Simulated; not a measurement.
# Rh2Cr3As3, r2SCAN: a self-consistent calculation at fixed positions

Program: an electronic-structure code (development build), plane waves with its own PAW datasets. The cell is a crystal's, with a point defect. It was generated, and needn't be a real material.

## Input

Lengths are in Å, energies in eV and positions fractional. Keys for the starting density, mixing and convergence are left out.

```yaml
crystal:
  lattice:
    - [6.818748, 0.230565, 0.034404]
    - [-3.209699, 5.526636, -0.222511]
    - [0.020037, -0.138068, 3.699318]
  atoms:
    - { symbol: Rh, position: [0.261311, 0.011307, 0.004424] }
    - { symbol: Rh, position: [0.995607, 0.263938, 0.020411] }
    - { symbol: Cr, position: [0.5762, 0.015302, 0.475239] }
    - { symbol: Cr, position: [0.408961, 0.422857, 0.502538] }
    - { symbol: Cr, position: [0.006555, 0.600038, 0.480593] }
    - { symbol: As, position: [0.988397, 0.976842, 0.502992] }
    - { symbol: As, position: [0.341918, 0.670584, 0.962608] }
    - { symbol: As, position: [0.650755, 0.312385, 0.003551] }
kpoints:
  mp_grid: { grid: [3, 3, 5], shift: [0.0, 0.0, 0.0] }
magnetization:
  spin_polarized: false
scf:
  occupations: { method: gaussian, width: 0.0365 }
  lower_state_search: "off"
hamiltonian:
  pseudopotentials: { kind: paw }
  xc: r2scan
basis:
  ecutwfc: 500
```

## Result

- Free energy: -37568.6663 eV per cell, -4696.0833 eV per atom (its zero depends on the PAW datasets)
- Energy extrapolated to zero smearing: -37568.6634 eV per cell
- Valence electrons: 121
- k-points at the start of the run: 23
- Spin: not polarised

Electrons near each atom are the smooth valence density's integral over a sphere (radii in Å: Rh 1.40, Cr 1.40, As 1.40). The spheres may overlap, only waves up to 11 Å⁻¹ are summed, and the values aren't ionic charges.

| Atom | Electrons |
|---|---|
| Rh 1 | 16.41 |
| Rh 2 | 16.30 |
| Cr 3 | 13.11 |
| Cr 4 | 12.99 |
| Cr 5 | 13.03 |
| As 6 | 14.19 |
| As 7 | 14.27 |
| As 8 | 14.32 |

Long-wave Fourier components of the smooth valence density, as its integral over the cell times exp(-iG·r), in electrons:

| h k l | d, Å | Re | Im |
|---|---|---|---|
| 1 0 0 | 6.011 | 3.11 | -15.4 |
| 1 -1 0 | 5.650 | -11.1 | -1.80 |
| 0 1 0 | 5.620 | 6.60 | -14.1 |
| 0 0 1 | 3.692 | 4.39 | -2.11 |
| 2 -1 0 | 3.403 | 8.98 | -6.63 |
| 1 1 0 | 3.384 | 18.0 | 1.11 |
| 0 1 -1 | 3.196 | 1.12 | -12.6 |
| 1 -2 0 | 3.190 | 5.72 | -2.12 |
| 1 0 -1 | 3.184 | -7.33 | -7.96 |
| 1 -1 1 | 3.162 | -16.0 | 3.48 |
| 1 0 1 | 3.108 | -1.96 | -12.5 |
| 1 -1 -1 | 3.023 | -12.9 | -0.29 |
| 2 0 0 | 3.005 | 21.3 | 3.37 |
| 0 1 1 | 2.986 | -5.23 | -15.3 |

This state isn't known to be the ground state.
